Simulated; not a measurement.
# O8Te2Se2, PBE: a self-consistent calculation at fixed positions

Program: an electronic-structure code (development build), plane waves with its own PAW datasets. The cell is a slab in vacuum. It was generated, and needn't be a real material.

## Input

Lengths are in Å, energies in eV and positions fractional. Keys for the starting density, mixing and convergence are left out.

```yaml
crystal:
  lattice:
    - [6.863242, 0.0, 0.0]
    - [-3.457698, 6.686928, 0.0]
    - [0.0, 0.0, 16.938816]
  atoms:
    - { symbol: O, position: [0.684726, 0.026773, 0.214793] }
    - { symbol: Te, position: [0.012292, 0.999015, 0.215413] }
    - { symbol: O, position: [0.201118, 0.44141, 0.078746] }
    - { symbol: O, position: [0.04535, 0.064378, 0.046322] }
    - { symbol: O, position: [0.313043, 0.026964, 0.204837] }
    - { symbol: O, position: [0.713386, 0.433381, 0.086849] }
    - { symbol: Se, position: [0.312143, 0.674068, 0.103997] }
    - { symbol: Te, position: [0.837127, 0.742676, 0.037856] }
    - { symbol: O, position: [0.889312, 0.768424, 0.150276] }
    - { symbol: O, position: [0.560044, 0.762445, 0.045164] }
    - { symbol: O, position: [0.163851, 0.724278, 0.016437] }
    - { symbol: Se, position: [0.585752, 0.201448, 0.028747] }
kpoints:
  mp_grid: { grid: [3, 3, 1], shift: [0.5, 0.5, 0.0] }
magnetization:
  spin_polarized: false
scf:
  occupations: { method: fermi_dirac, width: 0.0103 }
  lower_state_search: "off"
hamiltonian:
  pseudopotentials: { kind: paw }
  xc: pbe
basis:
  ecutwfc: 420
```

## Result

- Free energy: -29417.2101 eV per cell, -2451.4342 eV per atom (its zero depends on the PAW datasets)
- Energy extrapolated to zero smearing: -29417.2066 eV per cell
- Valence electrons: 112
- k-points at the start of the run: 5
- Spin: not polarised

Electrons near each atom are the smooth valence density's integral over a sphere (radii in Å: O 0.95, Te 1.40, Se 1.40). The spheres may overlap, only waves up to 11 Å⁻¹ are summed, and the values aren't ionic charges.

| Atom | Electrons |
|---|---|
| O 1 | 5.24 |
| Te 2 | 14.11 |
| O 3 | 5.71 |
| O 4 | 5.34 |
| O 5 | 5.42 |
| O 6 | 5.49 |
| Se 7 | 16.18 |
| Te 8 | 14.20 |
| O 9 | 5.79 |
| O 10 | 5.73 |
| O 11 | 5.49 |
| Se 12 | 14.73 |

Long-wave Fourier components of the smooth valence density, as the integral over the cell of the density times exp(-iG·r), in electrons:

| h k l | d, Å | Re | Im |
|---|---|---|---|
| 0 0 1 | 16.939 | 80.7 | -57.6 |
| 0 0 2 | 8.469 | 27.0 | -61.2 |
| 0 1 0 | 6.687 | 17.1 | 21.1 |
| 0 1 1 | 6.220 | 10.4 | -0.06 |
| 0 1 -1 | 6.220 | -10.4 | 35.2 |
| 1 -1 0 | 6.116 | 5.69 | -7.75 |
| 1 0 0 | 6.096 | 6.22 | 3.85 |
| 1 -1 1 | 5.752 | -2.00 | -14.9 |
| 1 -1 -1 | 5.752 | -0.82 | 1.36 |
| 1 0 1 | 5.736 | -3.33 | -3.90 |
| 1 0 -1 | 5.736 | 0.39 | 13.4 |
| 0 0 3 | 5.646 | 8.37 | -32.9 |
| 0 1 2 | 5.248 | -4.66 | 7.59 |
| 0 1 -2 | 5.248 | -37.3 | 8.72 |

This state isn't known to be the ground state.
